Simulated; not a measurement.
# Co15NiSc16, r2SCAN: a self-consistent calculation at fixed positions

Program: an electronic-structure code (development build), plane waves with its own PAW datasets. The cell is a crystal's, with a point defect. It was generated, and needn't be a real material.

## Input

Lengths are in Å, energies in eV and positions fractional. Keys for the starting density, mixing and convergence are left out.

```yaml
crystal:
  lattice:
    - [5.826728, 0.11845, -6.128323]
    - [0.112124, 6.093465, -0.006327]
    - [5.982695, 0.105797, 6.28429]
  atoms:
    - { symbol: Co, position: [0.01381, 0.992645, 0.01661] }
    - { symbol: Co, position: [0.993213, 0.497493, 0.996547] }
    - { symbol: Co, position: [0.25281, 0.978743, 0.249721] }
    - { symbol: Co, position: [0.007124, 0.990078, 0.491672] }
    - { symbol: Co, position: [0.254686, 0.499468, 0.251746] }
    - { symbol: Co, position: [0.001878, 0.509356, 0.502233] }
    - { symbol: Co, position: [0.497081, 0.986036, 0.495846] }
    - { symbol: Co, position: [0.24437, 0.000975, 0.747156] }
    - { symbol: Co, position: [0.50463, 0.50632, 0.492176] }
    - { symbol: Co, position: [0.240696, 0.514926, 0.747851] }
    - { symbol: Co, position: [0.752694, 0.992964, 0.749646] }
    - { symbol: Co, position: [0.518973, 0.987053, 0.003591] }
    - { symbol: Co, position: [0.753959, 0.507508, 0.758218] }
    - { symbol: Co, position: [0.498615, 0.488841, 0.002542] }
    - { symbol: Co, position: [0.747897, 0.00652, 0.254506] }
    - { symbol: Ni, position: [0.732488, 0.497356, 0.240282] }
    - { symbol: Sc, position: [0.002328, 0.251218, 0.265545] }
    - { symbol: Sc, position: [0.987666, 0.76196, 0.245868] }
    - { symbol: Sc, position: [0.266695, 0.262385, 0.484319] }
    - { symbol: Sc, position: [0.008071, 0.251562, 0.754842] }
    - { symbol: Sc, position: [0.257783, 0.728137, 0.507654] }
    - { symbol: Sc, position: [0.992043, 0.754918, 0.743267] }
    - { symbol: Sc, position: [0.486188, 0.249993, 0.743171] }
    - { symbol: Sc, position: [0.246628, 0.263659, 0.007411] }
    - { symbol: Sc, position: [0.501387, 0.749557, 0.757737] }
    - { symbol: Sc, position: [0.249024, 0.734265, 0.003342] }
    - { symbol: Sc, position: [0.766799, 0.243797, 0.9997] }
    - { symbol: Sc, position: [0.502556, 0.254369, 0.26838] }
    - { symbol: Sc, position: [0.743996, 0.762198, 0.000678] }
    - { symbol: Sc, position: [0.503087, 0.760203, 0.266617] }
    - { symbol: Sc, position: [0.75139, 0.263921, 0.500913] }
    - { symbol: Sc, position: [0.75287, 0.74825, 0.520058] }
kpoints:
  mp_grid: { grid: [2, 3, 2], shift: [0.0, 0.0, 0.5] }
magnetization:
  spin_polarized: false
scf:
  occupations: { method: cold, width: 0.018 }
  lower_state_search: "off"
hamiltonian:
  pseudopotentials: { kind: paw }
  xc: r2scan
basis:
  ecutwfc: 500
```

## Result

- Free energy: -117072.1235 eV per cell, -3658.5039 eV per atom (its zero depends on the PAW datasets)
- Energy extrapolated to zero smearing: -117072.1235 eV per cell
- Valence electrons: 449
- k-points at the start of the run: 6
- Spin: not polarised

Electrons near each atom are the smooth valence density's integral over a sphere (radii in Å: Co 1.39, Ni 1.38, Sc 1.40). The spheres may overlap, only waves up to 11 Å⁻¹ are summed, and the values aren't ionic charges.

| Atom | Electrons |
|---|---|
| Co 1 | 16.90 |
| Co 2 | 16.89 |
| Co 3 | 16.84 |
| Co 4 | 16.81 |
| Co 5 | 16.92 |
| Co 6 | 16.88 |
| Co 7 | 16.93 |
| Co 8 | 16.80 |
| Co 9 | 17.04 |
| Co 10 | 16.91 |
| Co 11 | 16.89 |
| Co 12 | 16.82 |
| Co 13 | 16.88 |
| Co 14 | 16.79 |
| Co 15 | 16.88 |
| Ni 16 | 17.86 |
| Sc 17 | 9.96 |
| Sc 18 | 9.98 |
| Sc 19 | 10.01 |
| Sc 20 | 9.94 |
| Sc 21 | 10.07 |
| Sc 22 | 10.05 |
| Sc 23 | 9.83 |
| Sc 24 | 9.94 |
| Sc 25 | 9.98 |
| Sc 26 | 9.97 |
| Sc 27 | 9.98 |
| Sc 28 | 10.08 |
| Sc 29 | 10.08 |
| Sc 30 | 10.11 |
| Sc 31 | 9.91 |
| Sc 32 | 10.04 |

Long-wave Fourier components of the smooth valence density, as its integral over the cell times exp(-iG·r), in electrons:

| h k l | d, Å | Re | Im |
|---|---|---|---|
| 0 0 1 | 8.664 | -2.20 | -4.59 |
| 1 0 0 | 8.443 | -0.99 | 1.47 |
| 1 0 -1 | 6.205 | 3.11 | -1.23 |
| 0 1 0 | 6.090 | -3.54 | 8.46 |
| 1 0 1 | 5.900 | 3.20 | 8.56 |
| 0 1 1 | 5.043 | -4.01 | -3.94 |
| 1 1 0 | 5.008 | 2.11 | 1.05 |
| 0 1 -1 | 4.924 | 3.86 | 0.43 |
| 1 -1 0 | 4.873 | 1.82 | 2.15 |
| 1 1 -1 | 4.352 | 0.43 | 7.00 |
| 1 -1 -1 | 4.340 | 0.98 | 4.37 |
| 0 0 2 | 4.332 | -1.11 | 1.72 |
| 1 1 1 | 4.319 | -0.92 | -9.97 |
| 2 0 0 | 4.222 | -1.09 | -5.11 |

This state isn't known to be the ground state.
